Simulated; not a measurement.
# AgO4, a composed functional: a self-consistent calculation at fixed positions

Program: an electronic-structure code (development build), plane waves with its own PAW datasets. The system is an isolated atom, molecule or cluster in a periodic box.

## Input

Lengths are in Å, energies in eV and positions fractional. Keys for the starting density, mixing and convergence are left out.

```yaml
crystal:
  lattice:
    - [13.258751, 0.0, 0.0]
    - [0.0, 13.258751, 0.0]
    - [0.0, 0.0, 13.258751]
  atoms:
    - { symbol: Ag, position: [0.5, 0.5, 0.5] }
    - { symbol: O, position: [0.575538054, 0.575538054, 0.575538054] }
    - { symbol: O, position: [0.575538054, 0.424461946, 0.424461946] }
    - { symbol: O, position: [0.424461946, 0.575538054, 0.424461946] }
    - { symbol: O, position: [0.424461946, 0.424461946, 0.575538054] }
kpoints:
  mp_grid: { grid: [1, 1, 1], shift: [0.0, 0.0, 0.0] }
magnetization:
  spin_polarized: false
scf:
  occupations: { method: fermi_dirac }
  lower_state_search: "off"
hamiltonian:
  pseudopotentials: { kind: paw }
  xc: { exchange: r2scan, correlation: pbesol }
basis:
  ecutwfc: 500
```

## Result

- Free energy: -9870.8028 eV per cell, -1974.1606 eV per atom (its zero depends on the PAW datasets)
- Energy extrapolated to zero smearing: -9870.6902 eV per cell
- Valence electrons: 43
- k-points at the start of the run: 1
- Spin: not polarised

Electrons near each atom are the smooth valence density's integral over a sphere (radii in Å: Ag 1.40, O 0.95). The spheres may overlap, only waves up to 11 Å⁻¹ are summed, and the values aren't ionic charges.

| Atom | Electrons |
|---|---|
| Ag 1 | 20.00 |
| O 2 | 5.52 |
| O 3 | 5.52 |
| O 4 | 5.52 |
| O 5 | 5.52 |

Long-wave Fourier components of the smooth valence density, as its integral over the cell times exp(-iG·r), in electrons:

| h k l | d, Å | Re | Im |
|---|---|---|---|
| 0 0 1 | 13.259 | -39.4 | 0.00 |
| 0 1 0 | 13.259 | -39.4 | 0.00 |
| 1 0 0 | 13.259 | -39.4 | 0.00 |
| 0 1 1 | 9.375 | 36.3 | 0.00 |
| 0 1 -1 | 9.375 | 36.3 | 0.00 |
| 1 0 1 | 9.375 | 36.3 | 0.00 |
| 1 0 -1 | 9.375 | 36.3 | 0.00 |
| 1 1 0 | 9.375 | 36.3 | 0.00 |
| 1 -1 0 | 9.375 | 36.3 | 0.00 |
| 1 1 1 | 7.655 | -33.5 | -2.21 |
| 1 1 -1 | 7.655 | -33.5 | 2.21 |
| 1 -1 1 | 7.655 | -33.5 | 2.21 |
| 1 -1 -1 | 7.655 | -33.5 | -2.21 |
| 0 0 2 | 6.629 | 30.0 | 0.00 |

This state isn't known to be the ground state.
